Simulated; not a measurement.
# Zr2, PBE: a self-consistent calculation at fixed positions

Program: an electronic-structure code (development build), plane waves with its own PAW datasets. The cell is a known structure type with other elements put in, then strained and with its atoms displaced. It was generated, and needn't be a real material.

## Input

Lengths are in Å, energies in eV and positions fractional. Keys for the starting density, mixing and convergence are left out.

```yaml
crystal:
  lattice:
    - [1.490017, 2.560493, 0.000341]
    - [-1.467517, 2.547503, -0.007808]
    - [0.012878, -0.006812, 4.669488]
  atoms:
    - { symbol: Zr, position: [0.312009, 0.360123, 0.263153] }
    - { symbol: Zr, position: [0.730278, 0.587817, 0.762803] }
kpoints:
  mp_grid: { grid: [7, 7, 4], shift: [0.5, 0.0, 0.0] }
magnetization:
  spin_polarized: false
scf:
  occupations: { method: fermi_dirac }
  lower_state_search: "off"
hamiltonian:
  pseudopotentials: { kind: paw }
  xc: pbe
basis:
  ecutwfc: 420
```

## Result

- Free energy: -8366.4865 eV per cell, -4183.2433 eV per atom (its zero depends on the PAW datasets)
- Energy extrapolated to zero smearing: -8366.4508 eV per cell
- Valence electrons: 24
- k-points at the start of the run: 99
- Spin: not polarised

Electrons near each atom are the smooth valence density's integral over a sphere (radii in Å: Zr 1.40). The spheres may overlap, only waves up to 11 Å⁻¹ are summed, and the values aren't ionic charges.

| Atom | Electrons |
|---|---|
| Zr 1 | 10.60 |
| Zr 2 | 10.60 |

Long-wave Fourier components of the smooth valence density, as its integral over the cell times exp(-iG·r), in electrons:

| h k l | d, Å | Re | Im |
|---|---|---|---|
| 0 0 1 | 4.669 | -0.02 | 0.00 |
| 1 0 0 | 2.569 | -2.48 | 0.33 |
| 1 1 0 | 2.554 | -4.29 | -0.13 |
| 0 1 0 | 2.550 | -7.19 | -1.19 |
| 0 0 2 | 2.335 | -8.27 | 1.36 |
| 1 0 1 | 2.254 | -7.44 | 1.62 |
| 1 0 -1 | 2.248 | 7.57 | -0.39 |
| 0 1 -1 | 2.244 | 4.96 | 1.24 |
| 1 1 -1 | 2.244 | -6.95 | -0.78 |
| 1 1 1 | 2.238 | 6.97 | -0.35 |
| 0 1 1 | 2.232 | -5.03 | -0.41 |
| 1 0 2 | 1.731 | 1.15 | -0.35 |
| 0 1 -2 | 1.727 | 3.24 | 1.10 |
| 1 1 -2 | 1.726 | 2.00 | 0.39 |

This state isn't known to be the ground state.
